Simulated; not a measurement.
# Pd3Tl3Ca3, r2SCAN: a self-consistent calculation at fixed positions

Program: an electronic-structure code (development build), plane waves with its own PAW datasets. The cell is disordered. It was generated, and needn't be a real material.

## Input

Lengths are in Å, energies in eV and positions fractional. Keys for the starting density, mixing and convergence are left out.

```yaml
crystal:
  lattice:
    - [6.221864, -1.717081, -0.649616]
    - [-1.126082, 5.603516, -0.607311]
    - [0.039396, 0.112549, 5.80785]
  atoms:
    - { symbol: Pd, position: [0.029017, 0.361273, 0.361441] }
    - { symbol: Pd, position: [0.538666, 0.934163, 0.440766] }
    - { symbol: Pd, position: [0.682196, 0.436561, 0.536831] }
    - { symbol: Tl, position: [0.285162, 0.146483, 0.197665] }
    - { symbol: Tl, position: [0.892977, 0.850798, 0.341088] }
    - { symbol: Tl, position: [0.255505, 0.056395, 0.698478] }
    - { symbol: Ca, position: [0.701788, 0.376904, 0.011306] }
    - { symbol: Ca, position: [0.787726, 0.905775, 0.861124] }
    - { symbol: Ca, position: [0.20041, 0.601672, 0.911919] }
kpoints:
  mp_grid: { grid: [3, 4, 3], shift: [0.0, 0.0, 0.0] }
magnetization:
  spin_polarized: false
scf:
  occupations: { method: fermi_dirac, width: 0.0111 }
  lower_state_search: "off"
hamiltonian:
  pseudopotentials: { kind: paw }
  xc: r2scan
basis:
  ecutwfc: 500
```

## Result

- Free energy: -60797.3759 eV per cell, -6755.2640 eV per atom (its zero depends on the PAW datasets)
- Energy extrapolated to zero smearing: -60797.3746 eV per cell
- Valence electrons: 123
- k-points at the start of the run: 19
- Spin: not polarised

Electrons near each atom are the smooth valence density's integral over a sphere (radii in Å: Pd 1.40, Tl 1.40, Ca 1.40). The spheres may overlap, only waves up to 11 Å⁻¹ are summed, and the values aren't ionic charges.

| Atom | Electrons |
|---|---|
| Pd 1 | 17.33 |
| Pd 2 | 17.33 |
| Pd 3 | 17.42 |
| Tl 4 | 11.62 |
| Tl 5 | 11.73 |
| Tl 6 | 11.57 |
| Ca 7 | 8.72 |
| Ca 8 | 8.61 |
| Ca 9 | 8.46 |

Long-wave Fourier components of the smooth valence density, as its integral over the cell times exp(-iG·r), in electrons:

| h k l | d, Å | Re | Im |
|---|---|---|---|
| 1 0 0 | 5.771 | 1.28 | 8.97 |
| 0 0 1 | 5.718 | -26.0 | -13.4 |
| 1 -1 0 | 5.139 | -3.83 | -10.1 |
| 0 1 0 | 5.119 | 6.45 | -11.5 |
| 1 0 -1 | 4.413 | 6.04 | -2.96 |
| 0 1 -1 | 4.126 | 4.91 | 3.32 |
| 1 -1 1 | 3.843 | 15.3 | 0.34 |
| 1 -1 -1 | 3.802 | -3.01 | -1.06 |
| 1 0 1 | 3.783 | 5.83 | -19.9 |
| 0 1 1 | 3.564 | -10.4 | 2.36 |
| 2 -1 0 | 3.201 | 12.6 | 14.6 |
| 1 1 0 | 3.186 | -17.3 | -12.4 |
| 1 1 -1 | 3.017 | 14.7 | 1.10 |
| 2 -1 -1 | 2.891 | -10.7 | 5.81 |

This state isn't known to be the ground state.
